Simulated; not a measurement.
# OsF6K, r2SCAN: a self-consistent calculation at fixed positions

Program: an electronic-structure code (development build), plane waves with its own PAW datasets. The cell is strained, with displaced atoms. It was generated, and needn't be a real material.

## Input

Lengths are in Å, energies in eV and positions fractional. Keys for the starting density, mixing and convergence are left out.

```yaml
crystal:
  lattice:
    - [5.02086, 8.0e-05, 2.0e-06]
    - [-0.627462, 4.98103, 3.4e-05]
    - [-0.627551, -0.711464, 4.929829]
  atoms:
    - { symbol: Os, position: [0.990317, 0.008247, 0.989495] }
    - { symbol: F, position: [0.70475, 0.809725, 0.121162] }
    - { symbol: F, position: [0.120257, 0.712532, 0.790321] }
    - { symbol: F, position: [0.811068, 0.104907, 0.76108] }
    - { symbol: F, position: [0.274738, 0.168313, 0.906253] }
    - { symbol: F, position: [0.875412, 0.254845, 0.194628] }
    - { symbol: F, position: [0.21838, 0.891918, 0.282713] }
    - { symbol: K, position: [0.514581, 0.503133, 0.489282] }
kpoints:
  mp_grid: { grid: [4, 4, 4], shift: [0.0, 0.0, 0.0] }
magnetization:
  spin_polarized: false
scf:
  occupations: { method: cold, width: 0.0656 }
  lower_state_search: "off"
hamiltonian:
  pseudopotentials: { kind: paw }
  xc: r2scan
basis:
  ecutwfc: 500
```

## Result

- Free energy: -17793.8178 eV per cell, -2224.2272 eV per atom (its zero depends on the PAW datasets)
- Energy extrapolated to zero smearing: -17793.8120 eV per cell
- Valence electrons: 67
- k-points at the start of the run: 36
- Spin: not polarised

Electrons near each atom are the smooth valence density's integral over a sphere (radii in Å: Os 1.40, F 0.96, K 1.40). The spheres may overlap, only waves up to 11 Å⁻¹ are summed, and the values aren't ionic charges.

| Atom | Electrons |
|---|---|
| Os 1 | 18.25 |
| F 2 | 6.79 |
| F 3 | 6.77 |
| F 4 | 7.19 |
| F 5 | 6.96 |
| F 6 | 6.94 |
| F 7 | 6.75 |
| K 8 | 7.79 |

Long-wave Fourier components of the smooth valence density, as the integral over the cell of the density times exp(-iG·r), in electrons:

| h k l | d, Å | Re | Im |
|---|---|---|---|
| 1 0 0 | 4.930 | 15.6 | 0.83 |
| 0 1 0 | 4.930 | 19.2 | 0.09 |
| 0 0 1 | 4.930 | 18.4 | -0.40 |
| 1 0 -1 | 3.765 | 12.9 | -1.67 |
| 1 -1 0 | 3.765 | 12.1 | 1.86 |
| 0 1 -1 | 3.765 | 16.7 | -2.59 |
| 1 1 0 | 3.261 | 19.8 | -2.01 |
| 1 0 1 | 3.261 | 19.1 | 4.17 |
| 0 1 1 | 3.261 | 20.2 | -2.37 |
| 1 1 -1 | 2.993 | 10.2 | -0.70 |
| 1 -1 -1 | 2.992 | 7.69 | 2.94 |
| 1 -1 1 | 2.992 | 9.10 | 2.89 |
| 1 1 1 | 2.510 | -14.9 | 0.81 |
| 2 0 0 | 2.465 | -5.16 | 0.51 |

This state isn't known to be the ground state.
